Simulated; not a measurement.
# Ce2As2CdO2, LDA +U: a self-consistent calculation at fixed positions

Program: an electronic-structure code (development build), plane waves with its own PAW datasets. The cell is a crystal's, with a point defect. It was generated, and needn't be a real material.

## Input

Lengths are in Å, energies in eV and positions fractional. Keys for the starting density, mixing and convergence are left out.

```yaml
crystal:
  lattice:
    - [4.177462, 0.016198, 0.004282]
    - [0.016198, 4.276744, -0.066718]
    - [0.009371, -0.146016, 9.10725]
  atoms:
    - { symbol: Ce, position: [0.246816, 0.239704, 0.12387], spin: 1.0 }
    - { symbol: Ce, position: [0.739241, 0.738817, 0.872659], spin: -1.0 }
    - { symbol: As, position: [0.262603, 0.247636, 0.693005], spin: 0.0 }
    - { symbol: As, position: [0.744029, 0.736907, 0.300808], spin: 0.0 }
    - { symbol: Cd, position: [0.761597, 0.236619, 0.498518], spin: 0.0 }
    - { symbol: O, position: [0.754771, 0.248738, 0.996137], spin: 0.0 }
    - { symbol: O, position: [0.240594, 0.746375, 0.001409], spin: 0.0 }
kpoints:
  mp_grid: { grid: [4, 4, 2], shift: [0.5, 0.5, 0.5] }
magnetization:
  spin_polarized: true
scf:
  occupations: { method: fermi_dirac, width: 0.0282 }
hamiltonian:
  pseudopotentials: { kind: paw }
  xc: lda
  hubbard:
    projectors: atomic
    sites: [{ species: Ce, l: f, u_eff: 7.28 }]
    double_counting: amf
basis:
  ecutwfc: 420
```

## Result

- Free energy: -31582.2297 eV per cell, -4511.7471 eV per atom (its zero depends on the PAW datasets)
- Energy extrapolated to zero smearing: -31582.2264 eV per cell
- Valence electrons: 86
- k-points at the start of the run: 16
- Spin: collinear
- Total spin moment of the cell: about 0.0 μB

Electrons near each atom are the smooth valence density's integral over a sphere (radii in Å: Ce 1.40, As 1.40, Cd 1.40, O 0.95). The spheres may overlap, only waves up to 11 Å⁻¹ are summed, and the values aren't ionic charges. The spin moments are the program's own, from other spheres that don't overlap.

| Atom | Electrons | Spin moment, μB |
|---|---|---|
| Ce 1 | 9.32 | 0.89 |
| Ce 2 | 9.31 | -0.88 |
| As 3 | 13.87 | 0.08 |
| As 4 | 13.84 | -0.07 |
| Cd 5 | 18.71 | 0.00 |
| O 6 | 5.64 | 0.00 |
| O 7 | 5.64 | 0.00 |

Long-wave Fourier components of the smooth valence density, as its integral over the cell times exp(-iG·r), in electrons:

| h k l | d, Å | Re | Im |
|---|---|---|---|
| 0 0 1 | 9.104 | -1.85 | -0.11 |
| 0 0 2 | 4.552 | 8.04 | -0.28 |
| 0 1 0 | 4.275 | 0.41 | -16.1 |
| 1 0 0 | 4.177 | -0.11 | 15.9 |
| 0 1 -1 | 3.918 | -13.9 | 15.4 |
| 0 1 1 | 3.823 | 11.6 | 16.1 |
| 1 0 1 | 3.800 | 12.3 | -15.8 |
| 1 0 -1 | 3.793 | -13.1 | -14.1 |
| 0 1 -2 | 3.167 | 24.2 | -13.2 |
| 1 0 2 | 3.081 | -20.6 | 12.8 |
| 1 0 -2 | 3.074 | 25.3 | 12.9 |
| 0 1 2 | 3.068 | -20.1 | -15.4 |
| 0 0 3 | 3.035 | 5.83 | 0.60 |
| 1 1 0 | 2.999 | -6.64 | -1.16 |

This state isn't known to be the ground state. An open f shell has many self-consistent states, and a run often ends in a higher one.
